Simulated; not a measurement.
# Pa, PBE: a self-consistent calculation at fixed positions

Program: an electronic-structure code (development build), plane waves with its own PAW datasets. The system is an isolated atom, molecule or cluster in a periodic box.

## Input

Lengths are in Å, energies in eV and positions fractional. Keys for the starting density, mixing and convergence are left out.

```yaml
crystal:
  lattice:
    - [8.345812, 0.0, 0.0]
    - [0.0, 7.865203, 0.0]
    - [0.0, 0.0, 7.876229]
  atoms:
    - { symbol: Pa, position: [0.5, 0.5, 0.5], spin: 3.0 }
kpoints:
  mp_grid: { grid: [1, 1, 1], shift: [0.0, 0.0, 0.0] }
magnetization:
  spin_polarized: true
scf:
  occupations: { method: fermi_dirac }
hamiltonian:
  pseudopotentials: { kind: paw }
  xc: pbe
basis:
  ecutwfc: 420
```

## Result

- Free energy: -13641.3349 eV per cell, -13641.3349 eV per atom (its zero depends on the PAW datasets)
- Energy extrapolated to zero smearing: -13641.1571 eV per cell
- Valence electrons: 13
- k-points at the start of the run: 1 (the crystal's symmetry wasn't imposed)
- Spin: collinear
- Total spin moment of the cell: about 3.0 μB

Electrons near each atom are the smooth valence density's integral over a sphere (radii in Å: Pa 1.40). The spheres may overlap, only waves up to 11 Å⁻¹ are summed, and the values aren't ionic charges. The spin moments are the program's own, from other spheres that don't overlap.

| Atom | Electrons | Spin moment, μB |
|---|---|---|
| Pa 1 | 9.67 | 2.98 |

Long-wave Fourier components of the smooth valence density, as its integral over the cell times exp(-iG·r), in electrons:

| h k l | d, Å | Re | Im |
|---|---|---|---|
| 1 0 0 | 8.346 | -11.0 | 0.00 |
| 0 0 1 | 7.876 | -10.8 | 0.00 |
| 0 1 0 | 7.865 | -10.7 | 0.00 |
| 1 0 1 | 5.728 | 9.32 | 0.00 |
| 1 0 -1 | 5.728 | 9.32 | 0.00 |
| 1 1 0 | 5.724 | 9.30 | 0.00 |
| 1 -1 0 | 5.724 | 9.31 | 0.00 |
| 0 1 1 | 5.565 | 9.11 | 0.00 |
| 0 1 -1 | 5.565 | 9.11 | 0.00 |
| 1 1 1 | 4.630 | -8.01 | 0.00 |
| 1 1 -1 | 4.630 | -8.01 | 0.00 |
| 1 -1 1 | 4.630 | -8.01 | 0.00 |
| 1 -1 -1 | 4.630 | -8.01 | 0.00 |
| 2 0 0 | 4.173 | 7.50 | 0.00 |

This state isn't known to be the ground state.
